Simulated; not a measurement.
# Mg6N2F6, a composed functional: a self-consistent calculation at fixed positions

Program: an electronic-structure code (development build), plane waves with its own PAW datasets. The cell is strained, with displaced atoms. It was generated, and needn't be a real material.

## Input

Lengths are in Å, energies in eV and positions fractional. Keys for the starting density, mixing and convergence are left out.

```yaml
crystal:
  lattice:
    - [8.446606, -0.078616, -0.031123]
    - [-0.039308, 4.237486, 0.022367]
    - [-0.015561, 0.022367, 4.115896]
  atoms:
    - { symbol: Mg, position: [0.988911, 0.498262, 0.502129] }
    - { symbol: Mg, position: [0.50569, 0.483843, 0.497203] }
    - { symbol: Mg, position: [0.247723, 0.008328, 0.491169] }
    - { symbol: Mg, position: [0.744793, 0.000916, 0.497282] }
    - { symbol: Mg, position: [0.253622, 0.502207, 0.987507] }
    - { symbol: Mg, position: [0.7433, 0.504951, 0.004599] }
    - { symbol: "N", position: [0.245495, 0.509552, 0.508706] }
    - { symbol: "N", position: [0.742474, 0.501192, 0.493182] }
    - { symbol: F, position: [0.255962, 0.993478, 0.011952] }
    - { symbol: F, position: [0.740418, 0.977477, 0.008747] }
    - { symbol: F, position: [0.995689, 0.497784, 0.00885] }
    - { symbol: F, position: [0.490112, 0.490056, 0.993334] }
    - { symbol: F, position: [0.990859, 0.000948, 0.499779] }
    - { symbol: F, position: [0.496213, 0.997284, 0.495104] }
kpoints:
  mp_grid: { grid: [2, 4, 5], shift: [0.5, 0.5, 0.5] }
magnetization:
  spin_polarized: false
scf:
  occupations: { method: fermi_dirac }
  lower_state_search: "off"
hamiltonian:
  pseudopotentials: { kind: paw }
  xc: { exchange: { slater: 0.86, pbe: 0.14 }, correlation: lyp }
basis:
  ecutwfc: 420
```

## Result

- Free energy: -16863.3155 eV per cell, -1204.5225 eV per atom (its zero depends on the PAW datasets)
- Energy extrapolated to zero smearing: -16863.3155 eV per cell
- Valence electrons: 112
- k-points at the start of the run: 20
- Spin: not polarised

Electrons near each atom are the smooth valence density's integral over a sphere (radii in Å: Mg 1.40, N 1.02, F 0.96). The spheres may overlap, only waves up to 11 Å⁻¹ are summed, and the values aren't ionic charges.

| Atom | Electrons |
|---|---|
| Mg 1 | 9.67 |
| Mg 2 | 9.76 |
| Mg 3 | 9.69 |
| Mg 4 | 9.73 |
| Mg 5 | 9.81 |
| Mg 6 | 9.76 |
| N 7 | 4.94 |
| N 8 | 5.00 |
| F 9 | 6.73 |
| F 10 | 6.73 |
| F 11 | 6.72 |
| F 12 | 6.73 |
| F 13 | 6.71 |
| F 14 | 6.72 |

Long-wave Fourier components of the smooth valence density, as its integral over the cell times exp(-iG·r), in electrons:

| h k l | d, Å | Re | Im |
|---|---|---|---|
| 1 0 0 | 8.445 | -1.54 | 0.91 |
| 0 1 0 | 4.237 | -12.6 | 0.02 |
| 2 0 0 | 4.223 | -12.6 | 0.65 |
| 0 0 1 | 4.116 | -12.5 | -1.26 |
| 1 -1 0 | 3.815 | 0.66 | -1.24 |
| 1 1 0 | 3.759 | -1.07 | 0.33 |
| 1 0 -1 | 3.710 | -1.68 | -1.10 |
| 1 0 1 | 3.689 | 0.02 | -1.36 |
| 2 -1 0 | 3.019 | -17.7 | 1.66 |
| 0 1 1 | 2.968 | -17.8 | 0.13 |
| 2 1 0 | 2.963 | -17.4 | -2.93 |
| 2 0 -1 | 2.958 | -17.5 | -0.24 |
| 2 0 1 | 2.937 | -17.6 | 0.85 |
| 0 1 -1 | 2.937 | -17.8 | 3.51 |

This state isn't known to be the ground state.
